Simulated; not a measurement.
# Cu10Gd2, PBE: a self-consistent calculation at fixed positions

Program: an electronic-structure code (development build), plane waves with its own PAW datasets. The cell matches entry 1524183 of the Crystallography Open Database, at 1.000 times its volume per atom.

## Input

Lengths are in Å, energies in eV and positions fractional. Keys for the starting density, mixing and convergence are left out.

```yaml
crystal:
  lattice:
    - [5.0351882, 0.0, 4.10133876]
    - [-2.5175941, 4.36059696, 0.0]
    - [5.0351882, 0.0, -4.10133876]
  atoms:
    - { symbol: Cu, position: [0.16665, 0.6667, 0.16665], spin: 1.4 }
    - { symbol: Cu, position: [0.66665, 0.6667, 0.66665], spin: -1.4 }
    - { symbol: Cu, position: [0.3333, 0.3333, 0.3333], spin: 1.4 }
    - { symbol: Cu, position: [0.8333, 0.3333, 0.8333], spin: 1.4 }
    - { symbol: Cu, position: [0.0, 0.0, 0.5], spin: 1.4 }
    - { symbol: Cu, position: [0.5, 0.0, 0.0], spin: 1.4 }
    - { symbol: Cu, position: [0.0, 0.5, 0.5], spin: -1.4 }
    - { symbol: Cu, position: [0.5, 0.5, 0.0], spin: 1.4 }
    - { symbol: Cu, position: [0.25, 0.5, 0.75], spin: 1.4 }
    - { symbol: Cu, position: [0.75, 0.5, 0.25], spin: -1.4 }
    - { symbol: Gd, position: [0.0, 0.0, 0.0], spin: -6.07 }
    - { symbol: Gd, position: [0.5, 0.0, 0.5], spin: -6.07 }
kpoints:
  mp_grid: { grid: [3, 4, 3], shift: [0.0, 0.0, 0.0] }
magnetization:
  spin_polarized: true
scf:
  occupations: { method: fermi_dirac }
  lower_state_search: "off"
hamiltonian:
  pseudopotentials: { kind: paw }
  xc: pbe
basis:
  ecutwfc: 420
```

## Result

- Free energy: -84918.4407 eV per cell, -7076.5367 eV per atom (its zero depends on the PAW datasets)
- Valence electrons: 226
- Spin: collinear

Electrons near each atom are the smooth valence density's integral over a sphere (radii in Å: Cu 1.40, Gd 1.40). The spheres may overlap, only waves up to 11 Å⁻¹ are summed, and the values aren't ionic charges. The spin moments are the program's own, from other spheres that don't overlap.

| Atom | Electrons | Spin moment, μB |
|---|---|---|
| Cu 1 | 18.77 | -0.02 |
| Cu 2 | 18.77 | -0.02 |
| Cu 3 | 18.77 | -0.02 |
| Cu 4 | 18.77 | -0.02 |
| Cu 5 | 18.82 | -0.02 |
| Cu 6 | 18.82 | -0.02 |
| Cu 7 | 18.82 | -0.03 |
| Cu 8 | 18.82 | -0.03 |
| Cu 9 | 18.82 | -0.02 |
| Cu 10 | 18.82 | -0.02 |
| Gd 11 | 15.77 | -6.96 |
| Gd 12 | 15.77 | -6.96 |

Long-wave Fourier components of the smooth valence density, as its integral over the cell times exp(-iG·r), in electrons:

| h k l | d, Å | Re | Im |
|---|---|---|---|
| 1 0 1 | 4.361 | -39.6 | -0.01 |
| 1 -1 1 | 4.361 | -39.6 | -0.01 |
| 0 1 0 | 4.361 | -39.6 | 0.00 |
| 1 0 -1 | 4.101 | -6.63 | 0.00 |
| 0 0 2 | 2.987 | 20.7 | -0.01 |
| 0 1 -2 | 2.987 | 20.7 | 0.01 |
| 2 0 0 | 2.987 | 20.7 | -0.01 |
| 2 -1 0 | 2.987 | 20.7 | -0.01 |
| 1 1 -1 | 2.987 | 20.7 | 0.00 |
| 1 -1 -1 | 2.987 | 20.7 | 0.00 |
| 2 -1 2 | 2.518 | 44.0 | 0.03 |
| 1 1 1 | 2.518 | 44.0 | 0.02 |
| 1 -2 1 | 2.518 | 44.0 | 0.02 |
| 2 0 2 | 2.180 | 63.1 | -0.02 |

This state isn't known to be the ground state.
